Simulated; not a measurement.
# SeB, a composed functional: a self-consistent calculation at fixed positions

Program: an electronic-structure code (development build), plane waves with its own PAW datasets. The cell is a known structure type with other elements put in, at an estimated volume. It was generated, and needn't be a real material.

## Input

Lengths are in Å, energies in eV and positions fractional. Keys for the starting density, mixing and convergence are left out.

```yaml
crystal:
  lattice:
    - [0.0, 2.576116, 2.576116]
    - [2.576116, 0.0, 2.576116]
    - [2.576116, 2.576116, 0.0]
  atoms:
    - { symbol: Se, position: [0.25, 0.25, 0.25] }
    - { symbol: B, position: [0.0, 0.0, 0.0] }
kpoints:
  mp_grid: { grid: [6, 6, 6], shift: [0.0, 0.0, 0.0] }
magnetization:
  spin_polarized: false
scf:
  occupations: { method: fermi_dirac, width: 0.0226 }
  lower_state_search: "off"
hamiltonian:
  pseudopotentials: { kind: paw }
  xc:
    exchange: { pbe: { weight: 1.0, kappa: 0.968, mu: 0.2433 } }
    correlation: pbesol
basis:
  ecutwfc: 420
```

## Result

- Free energy: -5645.8720 eV per cell, -2822.9360 eV per atom (its zero depends on the PAW datasets)
- Energy extrapolated to zero smearing: -5645.8676 eV per cell
- Valence electrons: 19
- k-points at the start of the run: 16
- Spin: not polarised

Electrons near each atom are the smooth valence density's integral over a sphere (radii in Å: Se 1.40, B 1.15). The spheres may overlap, only waves up to 11 Å⁻¹ are summed, and the values aren't ionic charges.

| Atom | Electrons |
|---|---|
| Se 1 | 15.07 |
| B 2 | 2.54 |

Long-wave Fourier components of the smooth valence density, as its integral over the cell times exp(-iG·r), in electrons:

| h k l | d, Å | Re | Im |
|---|---|---|---|
| 0 0 1 | 2.975 | 1.30 | -10.8 |
| 0 1 0 | 2.975 | 1.30 | -10.8 |
| 1 0 0 | 2.975 | 1.30 | -10.8 |
| 1 1 1 | 2.975 | 1.30 | 10.8 |
| 0 1 1 | 2.576 | -8.77 | 0.00 |
| 1 0 1 | 2.576 | -8.77 | 0.00 |
| 1 1 0 | 2.576 | -8.77 | 0.00 |
| 0 1 -1 | 1.822 | 7.35 | 0.00 |
| 1 0 -1 | 1.822 | 7.35 | 0.00 |
| 1 1 2 | 1.822 | 7.35 | 0.00 |
| 1 2 1 | 1.822 | 7.35 | 0.00 |
| 1 -1 0 | 1.822 | 7.35 | 0.00 |
| 2 1 1 | 1.822 | 7.35 | 0.00 |
| 0 1 2 | 1.554 | 0.02 | 5.86 |

This state isn't known to be the ground state.
